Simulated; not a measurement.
# TbBPd3, PBE +U: a self-consistent calculation at fixed positions

Program: an electronic-structure code (development build), plane waves with its own PAW datasets. The cell matches entry 1511299 of the Crystallography Open Database, at 1.008 times its volume per atom.

## Input

Lengths are in Å, energies in eV and positions fractional. Keys for the starting density, mixing and convergence are left out.

```yaml
crystal:
  lattice:
    - [4.14953834, 0.0, 0.0]
    - [0.0, 4.14953834, 0.0]
    - [0.0, 0.0, 4.14953834]
  atoms:
    - { symbol: Tb, position: [0.0, 0.0, 0.0] }
    - { symbol: B, position: [0.5, 0.5, 0.5] }
    - { symbol: Pd, position: [0.0, 0.5, 0.5] }
    - { symbol: Pd, position: [0.5, 0.0, 0.5] }
    - { symbol: Pd, position: [0.5, 0.5, 0.0] }
kpoints:
  mp_grid: { grid: [4, 4, 4], shift: [0.0, 0.0, 0.0] }
magnetization:
  spin_polarized: true
scf:
  occupations: { method: fermi_dirac }
hamiltonian:
  pseudopotentials: { kind: paw }
  xc: pbe
  hubbard:
    projectors: all-electron-ortho-atomic
    sites:
      - { species: Pd, l: d, u_eff: 1.82 }
      - { species: Tb, l: f, u_eff: 4.06 }
basis:
  ecutwfc: 420
```

## Result

- Free energy: -31018.3375 eV per cell, -6203.6675 eV per atom (its zero depends on the PAW datasets)
- Energy extrapolated to zero smearing: -31018.2825 eV per cell
- Valence electrons: 76
- k-points at the start of the run: 36 (the crystal's symmetry wasn't imposed)
- Spin: collinear
- Total spin moment of the cell: about 6.2 μB

Electrons near each atom are the smooth valence density's integral over a sphere (radii in Å: Tb 1.40, B 1.15, Pd 1.40). The spheres may overlap, only waves up to 11 Å⁻¹ are summed, and the values aren't ionic charges. The spin moments are the program's own, from other spheres that don't overlap.

| Atom | Electrons | Spin moment, μB |
|---|---|---|
| Tb 1 | 16.77 | 6.01 |
| B 2 | 3.41 | 0.01 |
| Pd 3 | 17.73 | 0.01 |
| Pd 4 | 17.73 | 0.01 |
| Pd 5 | 17.73 | 0.01 |

Long-wave Fourier components of the smooth valence density, as its integral over the cell times exp(-iG·r), in electrons:

| h k l | d, Å | Re | Im |
|---|---|---|---|
| 0 0 1 | 4.149 | -2.08 | 0.00 |
| 0 1 0 | 4.149 | -2.08 | 0.00 |
| 1 0 0 | 4.149 | -2.08 | 0.00 |
| 0 1 1 | 2.934 | 1.07 | 0.00 |
| 0 1 -1 | 2.934 | 1.07 | 0.00 |
| 1 0 1 | 2.934 | 1.06 | 0.00 |
| 1 0 -1 | 2.934 | 1.06 | 0.00 |
| 1 1 0 | 2.934 | 1.07 | 0.00 |
| 1 -1 0 | 2.934 | 1.07 | 0.00 |
| 1 1 1 | 2.396 | 36.6 | 0.00 |
| 1 1 -1 | 2.396 | 36.6 | 0.00 |
| 1 -1 1 | 2.396 | 36.6 | 0.00 |
| 1 -1 -1 | 2.396 | 36.6 | 0.00 |
| 0 0 2 | 2.075 | 31.9 | 0.00 |

This state isn't known to be the ground state. An open f shell has many self-consistent states, and a run often ends in a higher one.
